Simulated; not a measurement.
# La2Hg2Sb2, r2SCAN: a self-consistent calculation at fixed positions

Program: an electronic-structure code (development build), plane waves with its own PAW datasets. The cell is a known structure type with other elements put in, at an estimated volume. It was generated, and needn't be a real material.

## Input

Lengths are in Å, energies in eV and positions fractional. Keys for the starting density, mixing and convergence are left out.

```yaml
crystal:
  lattice:
    - [2.388035, 4.136194, 0.0]
    - [-2.388035, 4.136194, 0.0]
    - [0.0, 0.0, 9.366272]
  atoms:
    - { symbol: La, position: [0.0, 0.0, 0.0] }
    - { symbol: La, position: [0.0, 0.0, 0.5] }
    - { symbol: Hg, position: [0.3333, 0.3334, 0.25] }
    - { symbol: Hg, position: [0.6666, 0.6667, 0.75] }
    - { symbol: Sb, position: [0.3333, 0.3334, 0.75] }
    - { symbol: Sb, position: [0.6666, 0.6667, 0.25] }
kpoints:
  mp_grid: { grid: [4, 4, 2], shift: [0.0, 0.0, 0.5] }
magnetization:
  spin_polarized: false
scf:
  occupations: { method: cold, width: 0.0311 }
  lower_state_search: "off"
hamiltonian:
  pseudopotentials: { kind: paw }
  xc: r2scan
basis:
  ecutwfc: 500
```

## Result

- Free energy: -53187.1677 eV per cell, -8864.5279 eV per atom (its zero depends on the PAW datasets)
- Energy extrapolated to zero smearing: -53187.1677 eV per cell
- Valence electrons: 92
- k-points at the start of the run: 7
- Spin: not polarised

Electrons near each atom are the smooth valence density's integral over a sphere (radii in Å: La 1.40, Hg 1.40, Sb 1.40). The spheres may overlap, only waves up to 11 Å⁻¹ are summed, and the values aren't ionic charges.

| Atom | Electrons |
|---|---|
| La 1 | 8.09 |
| La 2 | 8.09 |
| Hg 3 | 18.74 |
| Hg 4 | 18.74 |
| Sb 5 | 13.18 |
| Sb 6 | 13.18 |

Long-wave Fourier components of the smooth valence density, as its integral over the cell times exp(-iG·r), in electrons:

| h k l | d, Å | Re | Im |
|---|---|---|---|
| 0 0 2 | 4.683 | -42.3 | 0.00 |
| 0 1 0 | 4.136 | -14.5 | 0.01 |
| 1 0 0 | 4.136 | -14.5 | -0.01 |
| 1 1 0 | 4.136 | -14.5 | 0.00 |
| 0 1 1 | 3.784 | -7.27 | 0.00 |
| 0 1 -1 | 3.784 | 7.27 | 0.00 |
| 1 0 1 | 3.784 | -7.27 | 0.00 |
| 1 0 -1 | 3.784 | 7.27 | 0.00 |
| 1 1 1 | 3.784 | 7.27 | 0.00 |
| 1 1 -1 | 3.784 | -7.27 | 0.00 |
| 0 1 2 | 3.100 | 30.2 | -0.01 |
| 0 1 -2 | 3.100 | 30.2 | -0.01 |
| 1 0 2 | 3.100 | 30.2 | 0.01 |
| 1 0 -2 | 3.100 | 30.2 | 0.01 |

This state isn't known to be the ground state.
